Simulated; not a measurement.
# GaHGeCl, PBE with spin-orbit coupling: a self-consistent calculation at fixed positions

Program: an electronic-structure code (development build), plane waves with its own PAW datasets. The cell is a known structure type with other elements put in, then strained and with its atoms displaced. It was generated, and needn't be a real material.

## Input

Lengths are in Å, energies in eV and positions fractional. Keys for the starting density, mixing and convergence are left out.

```yaml
crystal:
  lattice:
    - [2.070105, 3.609563, -0.106069]
    - [-2.082223, 3.616559, 0.008968]
    - [-0.133012, -0.064821, 5.07306]
  atoms:
    - { symbol: Ga, position: [0.696961, 0.619481, 0.586427] }
    - { symbol: H, position: [0.650842, 0.64586, 0.931084] }
    - { symbol: Ge, position: [0.31813, 0.355357, 0.45395] }
    - { symbol: Cl, position: [0.980285, 0.013213, 0.010698] }
kpoints:
  mp_grid: { grid: [5, 5, 4], shift: [0.5, 0.0, 0.5] }
magnetization:
  noncollinear: true
  spin_orbit: true
scf:
  occupations: { method: fermi_dirac, width: 0.0654 }
hamiltonian:
  pseudopotentials: { kind: paw_fr }
  xc: pbe
basis:
  ecutwfc: 420
```

## Result

- Free energy: -9172.0493 eV per cell, -2293.0123 eV per atom (its zero depends on the PAW datasets)
- Energy extrapolated to zero smearing: -9172.0332 eV per cell
- Valence electrons: 35
- k-points at the start of the run: 50
- Spin: spinor wavefunctions, with every site's spin moment under 0.01 μB

Electrons near each atom are the smooth valence density's integral over a sphere (radii in Å: Ga 1.40, H 0.66, Ge 1.40, Cl 1.28). The spheres may overlap, only waves up to 11 Å⁻¹ are summed, and the values aren't ionic charges.

| Atom | Electrons |
|---|---|
| Ga 1 | 12.12 |
| H 2 | 0.56 |
| Ge 3 | 12.71 |
| Cl 4 | 6.06 |

Long-wave Fourier components of the smooth valence density, as its integral over the cell times exp(-iG·r), in electrons:

| h k l | d, Å | Re | Im |
|---|---|---|---|
| 0 0 1 | 5.066 | -14.7 | 2.35 |
| 1 1 0 | 3.612 | -4.69 | -0.30 |
| 0 1 0 | 3.604 | -9.80 | -1.28 |
| 1 0 0 | 3.590 | -3.70 | 0.98 |
| 1 0 -1 | 3.016 | 16.6 | 2.75 |
| 0 1 1 | 2.985 | 8.85 | -0.03 |
| 1 1 -1 | 2.978 | 3.70 | -0.50 |
| 1 1 1 | 2.905 | 17.3 | -2.41 |
| 0 1 -1 | 2.891 | 19.6 | 4.25 |
| 1 0 1 | 2.850 | 2.18 | 1.07 |
| 0 0 2 | 2.533 | 14.2 | -2.33 |
| 1 0 -2 | 2.131 | -11.9 | -2.24 |
| 0 1 2 | 2.106 | 2.26 | -1.14 |
| 1 1 -2 | 2.100 | 6.27 | 2.18 |

This state isn't known to be the ground state.
